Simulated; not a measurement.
# P2Tl2O8, r2SCAN: a self-consistent calculation at fixed positions

Program: an electronic-structure code (development build), plane waves with its own PAW datasets. The cell is disordered. It was generated, and needn't be a real material.

## Input

Lengths are in Å, energies in eV and positions fractional. Keys for the starting density, mixing and convergence are left out.

```yaml
crystal:
  lattice:
    - [6.302772, 0.156729, -0.467998]
    - [0.793746, 4.61473, -0.607707]
    - [0.108692, -0.53044, 5.81592]
  atoms:
    - { symbol: P, position: [0.028153, 0.896015, 0.212058] }
    - { symbol: P, position: [0.155046, 0.524495, 0.81143] }
    - { symbol: Tl, position: [0.652406, 0.204487, 0.503315] }
    - { symbol: Tl, position: [0.770341, 0.438202, 0.047457] }
    - { symbol: O, position: [0.826755, 0.871923, 0.85359] }
    - { symbol: O, position: [0.944145, 0.520754, 0.468592] }
    - { symbol: O, position: [0.033595, 0.91257, 0.612179] }
    - { symbol: O, position: [0.3836, 0.780523, 0.070854] }
    - { symbol: O, position: [0.163583, 0.074524, 0.922595] }
    - { symbol: O, position: [0.301694, 0.214253, 0.238899] }
    - { symbol: O, position: [0.457351, 0.16076, 0.877556] }
    - { symbol: O, position: [0.461821, 0.769642, 0.584199] }
kpoints:
  mp_grid: { grid: [3, 4, 3], shift: [0.5, 0.5, 0.5] }
magnetization:
  spin_polarized: false
scf:
  occupations: { method: fermi_dirac }
  lower_state_search: "off"
hamiltonian:
  pseudopotentials: { kind: paw }
  xc: r2scan
basis:
  ecutwfc: 500
```

## Result

- Free energy: -28949.6384 eV per cell, -2412.4699 eV per atom (its zero depends on the PAW datasets)
- Energy extrapolated to zero smearing: -28949.4751 eV per cell
- Valence electrons: 84
- k-points at the start of the run: 18
- Spin: not polarised

Electrons near each atom are the smooth valence density's integral over a sphere (radii in Å: P 1.39, Tl 1.40, O 0.95). The spheres may overlap, only waves up to 11 Å⁻¹ are summed, and the values aren't ionic charges.

| Atom | Electrons |
|---|---|
| P 1 | 3.86 |
| P 2 | 3.76 |
| Tl 3 | 11.04 |
| Tl 4 | 11.12 |
| O 5 | 5.36 |
| O 6 | 5.34 |
| O 7 | 5.31 |
| O 8 | 5.29 |
| O 9 | 5.31 |
| O 10 | 5.25 |
| O 11 | 5.27 |
| O 12 | 5.24 |

Long-wave Fourier components of the smooth valence density, as the integral over the cell of the density times exp(-iG·r), in electrons:

| h k l | d, Å | Re | Im |
|---|---|---|---|
| 1 0 0 | 6.192 | 0.22 | 5.03 |
| 0 0 1 | 5.705 | 4.73 | 5.11 |
| 0 1 0 | 4.525 | 6.39 | -4.65 |
| 1 0 -1 | 4.228 | 1.28 | -6.01 |
| 1 0 1 | 4.165 | -1.33 | -3.98 |
| 1 1 0 | 4.046 | 1.90 | -3.29 |
| 0 1 -1 | 3.967 | 4.80 | -7.42 |
| 1 1 -1 | 3.653 | 3.55 | -12.6 |
| 1 -1 0 | 3.357 | -6.22 | -15.1 |
| 0 1 1 | 3.235 | -5.08 | 7.12 |
| 1 -1 1 | 3.096 | 5.43 | -1.87 |
| 2 0 0 | 3.096 | -0.71 | 5.35 |
| 1 1 1 | 3.034 | -9.08 | -8.35 |
| 0 0 2 | 2.853 | 16.4 | -1.87 |

This state isn't known to be the ground state.
